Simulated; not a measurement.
# Nb2Zr2Te2, a composed functional: a self-consistent calculation at fixed positions

Program: an electronic-structure code (development build), plane waves with its own PAW datasets. The cell is a known structure type with other elements put in, at an estimated volume. It was generated, and needn't be a real material.

## Input

Lengths are in Å, energies in eV and positions fractional. Keys for the starting density, mixing and convergence are left out.

```yaml
crystal:
  lattice:
    - [3.66628991, 0.0, 0.0]
    - [0.0, 3.66628991, 0.0]
    - [0.0, 0.0, 9.43285303]
  atoms:
    - { symbol: Nb, position: [0.0, 0.0, 0.0] }
    - { symbol: Nb, position: [0.5, 0.5, 0.0] }
    - { symbol: Zr, position: [0.0, 0.5, 0.225] }
    - { symbol: Zr, position: [0.5, 0.0, 0.775] }
    - { symbol: Te, position: [0.0, 0.5, 0.636] }
    - { symbol: Te, position: [0.5, 0.0, 0.364] }
kpoints:
  mp_grid: { grid: [5, 5, 2], shift: [0.0, 0.0, 0.0] }
magnetization:
  spin_polarized: false
scf:
  occupations: { method: fermi_dirac }
  lower_state_search: "off"
hamiltonian:
  pseudopotentials: { kind: paw }
  xc: { exchange: { rpw86: 0.31, b88: 0.69 }, correlation: pbe }
basis:
  ecutwfc: 420
```

## Result

- Free energy: -31581.8526 eV per cell, -5263.6421 eV per atom (its zero depends on the PAW datasets)
- Energy extrapolated to zero smearing: -31581.7754 eV per cell
- Valence electrons: 82
- k-points at the start of the run: 12
- Spin: not polarised

Electrons near each atom are the smooth valence density's integral over a sphere (radii in Å: Nb 1.40, Zr 1.40, Te 1.40). The spheres may overlap, only waves up to 11 Å⁻¹ are summed, and the values aren't ionic charges.

| Atom | Electrons |
|---|---|
| Nb 1 | 11.98 |
| Nb 2 | 11.98 |
| Zr 3 | 10.31 |
| Zr 4 | 10.31 |
| Te 5 | 14.25 |
| Te 6 | 14.25 |

Long-wave Fourier components of the smooth valence density, as its integral over the cell times exp(-iG·r), in electrons:

| h k l | d, Å | Re | Im |
|---|---|---|---|
| 0 0 1 | 9.433 | 7.94 | 0.00 |
| 0 0 2 | 4.716 | -0.44 | 0.00 |
| 0 1 1 | 3.417 | 0.00 | -2.29 |
| 0 1 -1 | 3.417 | 0.00 | 2.29 |
| 1 0 1 | 3.417 | 0.00 | 2.29 |
| 1 0 -1 | 3.417 | 0.00 | -2.29 |
| 0 0 3 | 3.144 | 25.1 | 0.00 |
| 0 1 2 | 2.895 | 0.00 | 21.7 |
| 0 1 -2 | 2.895 | 0.00 | -21.7 |
| 1 0 2 | 2.895 | 0.00 | -21.7 |
| 1 0 -2 | 2.895 | 0.00 | 21.7 |
| 1 1 0 | 2.592 | -14.7 | 0.00 |
| 1 -1 0 | 2.592 | -14.7 | 0.00 |
| 1 1 1 | 2.500 | 19.6 | 0.00 |

This state isn't known to be the ground state.
